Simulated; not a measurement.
# Ru4B6, PBE: a self-consistent calculation at fixed positions

Program: an electronic-structure code (development build), plane waves with its own PAW datasets. The cell is a slab in vacuum. It was generated, and needn't be a real material.

## Input

Lengths are in Å, energies in eV and positions fractional. Keys for the starting density, mixing and convergence are left out.

```yaml
crystal:
  lattice:
    - [2.859732, 0.0, 0.0]
    - [-0.361878, 12.696195, 0.0]
    - [0.0, 0.0, 17.9065606]
  atoms:
    - { symbol: Ru, position: [0.500728, 0.138557, 0.47894092] }
    - { symbol: Ru, position: [0.993916, 0.637466, 0.52284592] }
    - { symbol: Ru, position: [0.510683, 0.357691, 0.47715567] }
    - { symbol: Ru, position: [0.015574, 0.863845, 0.52531364] }
    - { symbol: B, position: [0.50568, 0.97064, 0.47750446] }
    - { symbol: B, position: [0.015187, 0.473344, 0.52417512] }
    - { symbol: B, position: [0.498203, 0.526895, 0.47468636] }
    - { symbol: B, position: [0.030904, 0.030008, 0.521562] }
    - { symbol: B, position: [0.496208, 0.74905, 0.47634925] }
    - { symbol: B, position: [0.018741, 0.249377, 0.52213563] }
kpoints:
  mp_grid: { grid: [6, 2, 1], shift: [0.5, 0.0, 0.0] }
magnetization:
  spin_polarized: false
scf:
  occupations: { method: fermi_dirac }
  lower_state_search: "off"
hamiltonian:
  pseudopotentials: { kind: paw }
  xc: pbe
efield:
  axis: 3
  dipole_correction: true
basis:
  ecutwfc: 420
```

## Result

- Free energy: -24441.6291 eV per cell, -2444.1629 eV per atom (its zero depends on the PAW datasets)
- Energy extrapolated to zero smearing: -24441.5006 eV per cell
- Valence electrons: 82
- k-points at the start of the run: 6
- Spin: not polarised

Electrons near each atom are the smooth valence density's integral over a sphere (radii in Å: Ru 1.40, B 1.15). The spheres may overlap, only waves up to 11 Å⁻¹ are summed, and the values aren't ionic charges.

| Atom | Electrons |
|---|---|
| Ru 1 | 15.50 |
| Ru 2 | 15.42 |
| Ru 3 | 15.40 |
| Ru 4 | 15.40 |
| B 5 | 3.09 |
| B 6 | 3.01 |
| B 7 | 3.01 |
| B 8 | 3.16 |
| B 9 | 2.67 |
| B 10 | 2.83 |

Long-wave Fourier components of the smooth valence density, as its integral over the cell times exp(-iG·r), in electrons:

| h k l | d, Å | Re | Im |
|---|---|---|---|
| 0 0 1 | 17.907 | -79.7 | 0.35 |
| 0 1 0 | 12.696 | 0.36 | -0.48 |
| 0 1 1 | 10.357 | -5.96 | 0.75 |
| 0 1 -1 | 10.357 | 5.26 | 0.27 |
| 0 0 2 | 8.953 | 73.2 | -0.65 |
| 0 1 2 | 7.317 | 11.0 | -1.05 |
| 0 1 -2 | 7.317 | -10.3 | -0.16 |
| 0 2 0 | 6.348 | -5.16 | -0.19 |
| 0 2 1 | 5.983 | 4.99 | 0.34 |
| 0 2 -1 | 5.983 | 5.16 | 0.12 |
| 0 0 3 | 5.969 | -63.7 | 0.87 |
| 0 1 3 | 5.402 | -15.0 | 1.33 |
| 0 1 -3 | 5.402 | 14.3 | 0.16 |
| 0 2 2 | 5.178 | -4.67 | -0.57 |

This state isn't known to be the ground state.
